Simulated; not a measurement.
# Au4Y6, a composed functional: a self-consistent calculation at fixed positions

Program: an electronic-structure code (development build), plane waves with its own PAW datasets. The cell is strained, with displaced atoms. It was generated, and needn't be a real material.

## Input

Lengths are in Å, energies in eV and positions fractional. Keys for the starting density, mixing and convergence are left out.

```yaml
crystal:
  lattice:
    - [8.063579, 0.005651, -0.056495]
    - [0.005651, 7.996432, 0.248682]
    - [-0.027389, 0.120561, 4.022169]
  atoms:
    - { symbol: Au, position: [0.653969, 0.138526, 0.027986] }
    - { symbol: Au, position: [0.843205, 0.653067, 0.015067] }
    - { symbol: Au, position: [0.3496, 0.866627, 0.990554] }
    - { symbol: Au, position: [0.131802, 0.362373, 0.98988] }
    - { symbol: "Y", position: [0.993191, 0.990745, 0.013925] }
    - { symbol: "Y", position: [0.503483, 0.509404, 0.027255] }
    - { symbol: "Y", position: [0.13551, 0.658978, 0.526767] }
    - { symbol: "Y", position: [0.344401, 0.153588, 0.481023] }
    - { symbol: "Y", position: [0.843897, 0.331832, 0.528711] }
    - { symbol: "Y", position: [0.654544, 0.833944, 0.519309] }
kpoints:
  mp_grid: { grid: [3, 3, 5], shift: [0.5, 0.0, 0.0] }
magnetization:
  spin_polarized: false
scf:
  occupations: { method: fermi_dirac }
  lower_state_search: "off"
hamiltonian:
  pseudopotentials: { kind: paw }
  xc:
    exchange: { pbe: { weight: 1.0, kappa: 0.692, mu: 0.1368 } }
    correlation: pbe
basis:
  ecutwfc: 420
```

## Result

- Free energy: -74828.6383 eV per cell, -7482.8638 eV per atom (its zero depends on the PAW datasets)
- Energy extrapolated to zero smearing: -74828.4257 eV per cell
- Valence electrons: 142
- k-points at the start of the run: 23
- Spin: not polarised

Electrons near each atom are the smooth valence density's integral over a sphere (radii in Å: Au 1.40, Y 1.40). The spheres may overlap, only waves up to 11 Å⁻¹ are summed, and the values aren't ionic charges.

| Atom | Electrons |
|---|---|
| Au 1 | 17.89 |
| Au 2 | 17.94 |
| Au 3 | 17.87 |
| Au 4 | 17.87 |
| Y 5 | 8.86 |
| Y 6 | 8.81 |
| Y 7 | 8.81 |
| Y 8 | 8.78 |
| Y 9 | 8.82 |
| Y 10 | 8.85 |

Long-wave Fourier components of the smooth valence density, as its integral over the cell times exp(-iG·r), in electrons:

| h k l | d, Å | Re | Im |
|---|---|---|---|
| 1 0 0 | 8.063 | 2.24 | 3.31 |
| 0 1 0 | 7.985 | 2.04 | 1.94 |
| 1 1 0 | 5.679 | -18.9 | -1.19 |
| 1 -1 0 | 5.668 | -17.8 | 0.22 |
| 2 0 0 | 4.032 | -11.5 | -1.11 |
| 0 0 1 | 4.016 | 43.6 | -1.43 |
| 0 2 0 | 3.993 | -9.82 | 0.03 |
| 0 1 1 | 3.679 | -0.86 | -0.22 |
| 1 0 -1 | 3.615 | -2.29 | -1.34 |
| 2 1 0 | 3.602 | -22.5 | 2.98 |
| 2 -1 0 | 3.596 | 16.3 | 4.60 |
| 1 2 0 | 3.581 | 21.5 | -1.53 |
| 1 0 1 | 3.575 | 3.62 | 3.78 |
| 1 -2 0 | 3.575 | -26.3 | -6.72 |

This state isn't known to be the ground state.
